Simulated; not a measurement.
# Rh2Mn2, PBEsol: a self-consistent calculation at fixed positions

Program: an electronic-structure code (development build), plane waves with its own PAW datasets. The cell is a known structure type with other elements put in, at an estimated volume, with no exact symmetry. It was generated, and needn't be a real material.

## Input

Lengths are in Å, energies in eV and positions fractional. Keys for the starting density, mixing and convergence are left out.

```yaml
crystal:
  lattice:
    - [5.963753, -0.012068, 0.007717]
    - [-0.006034, 2.96458, -0.001062]
    - [0.003858, -0.001062, 2.949394]
  atoms:
    - { symbol: Rh, position: [0.286542, 0.455248, 0.562134] }
    - { symbol: Rh, position: [0.735325, 0.505525, 0.395568] }
    - { symbol: Mn, position: [0.998814, 0.057437, 0.95595], spin: 4.11, spin_axis: [-0.53222, -0.79194, -0.29928] }
    - { symbol: Mn, position: [0.504523, 0.956027, 0.006273], spin: 4.11, spin_axis: [0.87427, 0.20932, -0.43799] }
kpoints:
  mp_grid: { grid: [3, 6, 6], shift: [0.0, 0.0, 0.5] }
magnetization:
  noncollinear: true
  spin_orbit: false
scf:
  occupations: { method: gaussian, width: 0.0384 }
hamiltonian:
  pseudopotentials: { kind: paw }
  xc: pbesol
basis:
  ecutwfc: 420
```

## Result

The moments were held by a constraint that the input above leaves out: spin_locking {"lock_directions": true}.

- Free energy: -20414.2408 eV per cell, -5103.5602 eV per atom (its zero depends on the PAW datasets)
- Energy extrapolated to zero smearing: -20414.2393 eV per cell
- Valence electrons: 64
- k-points at the start of the run: 54
- Spin: spinor wavefunctions
- Total spin moment of the cell: about (0.9, -2.4, -2.7) μB

Electrons near each atom are the smooth valence density's integral over a sphere (radii in Å: Rh 1.40, Mn 1.40). The spheres may overlap, only waves up to 11 Å⁻¹ are summed, and the values aren't ionic charges. The spin moments are the program's own, under a smooth weight round each atom that overlaps its neighbours', so an atom can show some of a neighbour's spin and they needn't add up to the total.

| Atom | Electrons | Spin moment (x, y, z), μB |
|---|---|---|
| Rh 1 | 16.60 | 0.11, -0.12, -0.18 |
| Rh 2 | 16.64 | 0.14, -0.13, -0.21 |
| Mn 3 | 14.62 | -1.69, -2.53, -0.96 |
| Mn 4 | 15.24 | 2.34, 0.55, -1.18 |

Long-wave Fourier components of the smooth valence density, as its integral over the cell times exp(-iG·r), in electrons:

| h k l | d, Å | Re | Im |
|---|---|---|---|
| 1 0 0 | 5.964 | -4.80 | 0.81 |
| 2 0 0 | 2.982 | 0.67 | 2.33 |
| 0 1 0 | 2.965 | -1.22 | -3.41 |
| 0 0 1 | 2.949 | 2.07 | -0.03 |
| 1 -1 0 | 2.659 | 5.69 | 5.18 |
| 1 1 0 | 2.650 | -0.27 | -5.65 |
| 1 0 1 | 2.647 | 11.7 | 4.10 |
| 1 0 -1 | 2.641 | -7.00 | -1.28 |
| 2 -1 0 | 2.107 | 27.0 | -2.95 |
| 2 0 1 | 2.100 | 24.7 | 1.47 |
| 2 1 0 | 2.098 | 29.1 | -1.15 |
| 2 0 -1 | 2.094 | 28.8 | -5.87 |
| 0 1 -1 | 2.092 | 24.7 | -2.34 |
| 0 1 1 | 2.090 | 28.2 | 4.52 |
